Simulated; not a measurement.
# Ag2Al2S4, a composed functional: a self-consistent calculation at fixed positions

Program: an electronic-structure code (development build), plane waves with its own PAW datasets. The cell is strained, with displaced atoms. It was generated, and needn't be a real material.

## Input

Lengths are in Å, energies in eV and positions fractional. Keys for the starting density, mixing and convergence are left out.

```yaml
crystal:
  lattice:
    - [-0.069544, 5.854068, 0.030971]
    - [5.702498, -0.069544, -0.051146]
    - [2.862549, 2.864364, -5.268737]
  atoms:
    - { symbol: Ag, position: [0.979424, 0.002945, 0.99548] }
    - { symbol: Ag, position: [0.737599, 0.244634, 0.517162] }
    - { symbol: Al, position: [0.502533, 0.501531, 0.014071] }
    - { symbol: Al, position: [0.252664, 0.739382, 0.505732] }
    - { symbol: S, position: [0.36918, 0.421649, 0.746055] }
    - { symbol: S, position: [0.55283, 0.097683, 0.26603] }
    - { symbol: S, position: [0.879289, 0.838359, 0.743603] }
    - { symbol: S, position: [0.16784, 0.628061, 0.269422] }
kpoints:
  mp_grid: { grid: [4, 4, 4], shift: [0.5, 0.5, 0.0] }
magnetization:
  spin_polarized: false
scf:
  occupations: { method: fermi_dirac }
  lower_state_search: "off"
hamiltonian:
  pseudopotentials: { kind: paw }
  xc: { exchange: rpw86, correlation: pbe }
basis:
  ecutwfc: 420
```

## Result

- Free energy: -20041.2181 eV per cell, -2505.1523 eV per atom (its zero depends on the PAW datasets)
- Energy extrapolated to zero smearing: -20041.2181 eV per cell
- Valence electrons: 68
- k-points at the start of the run: 32
- Spin: not polarised

Electrons near each atom are the smooth valence density's integral over a sphere (radii in Å: Ag 1.40, Al 1.40, S 1.32). The spheres may overlap, only waves up to 11 Å⁻¹ are summed, and the values aren't ionic charges.

| Atom | Electrons |
|---|---|
| Ag 1 | 17.99 |
| Ag 2 | 17.98 |
| Al 3 | 2.20 |
| Al 4 | 2.79 |
| S 5 | 5.47 |
| S 6 | 5.53 |
| S 7 | 5.48 |
| S 8 | 5.48 |

Long-wave Fourier components of the smooth valence density, as the integral over the cell of the density times exp(-iG·r), in electrons:

| h k l | d, Å | Re | Im |
|---|---|---|---|
| 0 0 1 | 5.258 | -1.30 | 2.18 |
| 1 0 0 | 5.136 | 11.4 | 14.0 |
| 1 0 1 | 5.092 | 11.9 | -9.40 |
| 0 1 1 | 5.049 | 14.9 | 12.5 |
| 0 1 0 | 4.975 | 14.1 | -12.5 |
| 1 -1 0 | 4.133 | -0.28 | 1.82 |
| 1 1 1 | 4.036 | -0.80 | 2.22 |
| 1 -1 -1 | 3.281 | 28.6 | -8.17 |
| 1 -1 1 | 3.218 | 27.6 | 12.8 |
| 1 1 2 | 3.210 | 27.3 | -10.3 |
| 1 1 0 | 3.193 | 26.6 | 13.9 |
| 1 0 -1 | 3.021 | 16.1 | -12.0 |
| 0 1 2 | 3.010 | 10.5 | -12.8 |
| 1 0 2 | 2.994 | 15.3 | 15.8 |

This state isn't known to be the ground state.
